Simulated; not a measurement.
# Ag3Bi3Se6, PBE: a self-consistent calculation at fixed positions

Program: an electronic-structure code (development build), plane waves with its own PAW datasets. The cell is a crystal's, with a point defect. It was generated, and needn't be a real material.

## Input

Lengths are in Å, energies in eV and positions fractional. Keys for the starting density, mixing and convergence are left out.

```yaml
crystal:
  lattice:
    - [4.105079, 0.022239, 0.064584]
    - [-2.03328, 3.624246, -0.089871]
    - [0.303915, -0.312869, 19.22633]
  atoms:
    - { symbol: Ag, position: [0.010742, 0.002326, 0.002374] }
    - { symbol: Bi, position: [0.974958, 0.011819, 0.508853] }
    - { symbol: Se, position: [0.310705, 0.669882, 0.66984] }
    - { symbol: Ag, position: [0.664071, 0.348967, 0.333898] }
    - { symbol: Bi, position: [0.383381, 0.684597, 0.162212] }
    - { symbol: Bi, position: [0.671512, 0.326367, 0.838636] }
    - { symbol: Se, position: [0.973019, 0.968154, 0.250813] }
    - { symbol: Se, position: [0.999293, 0.0167, 0.742379] }
    - { symbol: Ag, position: [0.36224, 0.675681, 0.92473] }
    - { symbol: Se, position: [0.669422, 0.326625, 0.073818] }
    - { symbol: Se, position: [0.320629, 0.644269, 0.407358] }
    - { symbol: Se, position: [0.661727, 0.322383, 0.595098] }
kpoints:
  mp_grid: { grid: [5, 5, 1], shift: [0.5, 0.0, 0.0] }
magnetization:
  spin_polarized: false
scf:
  occupations: { method: fermi_dirac }
  lower_state_search: "off"
hamiltonian:
  pseudopotentials: { kind: paw }
  xc: pbe
basis:
  ecutwfc: 420
```

## Result

- Free energy: -92775.9672 eV per cell, -7731.3306 eV per atom (its zero depends on the PAW datasets)
- Energy extrapolated to zero smearing: -92775.9083 eV per cell
- Valence electrons: 198
- k-points at the start of the run: 13
- Spin: not polarised

Electrons near each atom are the smooth valence density's integral over a sphere (radii in Å: Ag 1.40, Bi 1.40, Se 1.40). The spheres may overlap, only waves up to 11 Å⁻¹ are summed, and the values aren't ionic charges.

| Atom | Electrons |
|---|---|
| Ag 1 | 18.02 |
| Bi 2 | 12.70 |
| Se 3 | 14.84 |
| Ag 4 | 17.97 |
| Bi 5 | 12.71 |
| Bi 6 | 12.77 |
| Se 7 | 14.98 |
| Se 8 | 14.86 |
| Ag 9 | 18.07 |
| Se 10 | 15.03 |
| Se 11 | 14.95 |
| Se 12 | 14.99 |

Long-wave Fourier components of the smooth valence density, as the integral over the cell of the density times exp(-iG·r), in electrons:

| h k l | d, Å | Re | Im |
|---|---|---|---|
| 0 0 1 | 19.212 | 6.23 | -0.22 |
| 0 0 2 | 9.606 | 3.37 | 1.94 |
| 0 0 3 | 6.404 | 24.3 | 3.22 |
| 0 0 4 | 4.803 | -1.91 | 0.23 |
| 0 0 5 | 3.842 | 0.23 | 3.98 |
| 0 1 0 | 3.634 | 0.43 | 0.12 |
| 0 1 -1 | 3.592 | 7.38 | 1.27 |
| 1 0 0 | 3.591 | -2.36 | 4.73 |
| 1 -1 0 | 3.556 | 1.85 | 3.22 |
| 0 1 1 | 3.550 | 6.45 | 6.61 |
| 1 0 1 | 3.537 | 8.19 | 1.02 |
| 1 -1 1 | 3.524 | -0.27 | -2.08 |
| 1 0 -1 | 3.522 | -7.28 | -4.08 |
| 1 -1 -1 | 3.470 | 11.6 | 5.25 |

This state isn't known to be the ground state.
